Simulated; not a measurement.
# Au3K2, PBE: a self-consistent calculation at fixed positions

Program: an electronic-structure code (development build), plane waves with its own PAW datasets. The cell is strained, with displaced atoms. It was generated, and needn't be a real material.

## Input

Lengths are in Å, energies in eV and positions fractional. Keys for the starting density, mixing and convergence are left out.

```yaml
crystal:
  lattice:
    - [-0.035632, 5.369009, -0.02708]
    - [4.668399, -0.031324, 0.018983]
    - [2.296907, 2.693269, -4.887513]
  atoms:
    - { symbol: Au, position: [0.959971, 0.969583, 0.999808] }
    - { symbol: Au, position: [0.223255, 0.494692, 0.015914] }
    - { symbol: Au, position: [0.740679, 0.523531, 0.002957] }
    - { symbol: K, position: [0.705864, 0.189011, 0.64701] }
    - { symbol: K, position: [0.291444, 0.802736, 0.429983] }
kpoints:
  mp_grid: { grid: [4, 4, 4], shift: [0.5, 0.0, 0.5] }
magnetization:
  spin_polarized: false
scf:
  occupations: { method: methfessel_paxton, width: 0.1098 }
  lower_state_search: "off"
hamiltonian:
  pseudopotentials: { kind: paw }
  xc: pbe
basis:
  ecutwfc: 420
```

## Result

- Free energy: -42523.7645 eV per cell, -8504.7529 eV per atom (its zero depends on the PAW datasets)
- Energy extrapolated to zero smearing: -42523.7639 eV per cell
- Valence electrons: 75
- k-points at the start of the run: 32
- Spin: not polarised

Electrons near each atom are the smooth valence density's integral over a sphere (radii in Å: Au 1.40, K 1.40). The spheres may overlap, only waves up to 11 Å⁻¹ are summed, and the values aren't ionic charges.

| Atom | Electrons |
|---|---|
| Au 1 | 18.06 |
| Au 2 | 17.94 |
| Au 3 | 18.09 |
| K 4 | 7.93 |
| K 5 | 7.90 |

Long-wave Fourier components of the smooth valence density, as its integral over the cell times exp(-iG·r), in electrons:

| h k l | d, Å | Re | Im |
|---|---|---|---|
| 0 0 1 | 4.883 | 36.7 | 0.74 |
| 1 0 1 | 4.724 | 10.1 | 5.16 |
| 1 0 0 | 4.685 | 13.0 | 3.99 |
| 0 1 0 | 4.225 | -10.3 | 4.58 |
| 0 1 1 | 4.199 | -10.7 | 5.34 |
| 1 -1 0 | 3.546 | 2.81 | 1.20 |
| 1 1 1 | 3.500 | -1.96 | 8.07 |
| 1 -1 1 | 2.887 | 19.8 | -0.87 |
| 1 -1 -1 | 2.852 | 18.9 | 2.42 |
| 1 1 2 | 2.845 | 15.1 | 1.83 |
| 1 1 0 | 2.844 | 14.6 | 4.88 |
| 1 0 2 | 2.796 | 17.4 | -1.05 |
| 1 0 -1 | 2.771 | 19.9 | 4.89 |
| 2 0 1 | 2.684 | -2.72 | -0.39 |

This state isn't known to be the ground state.
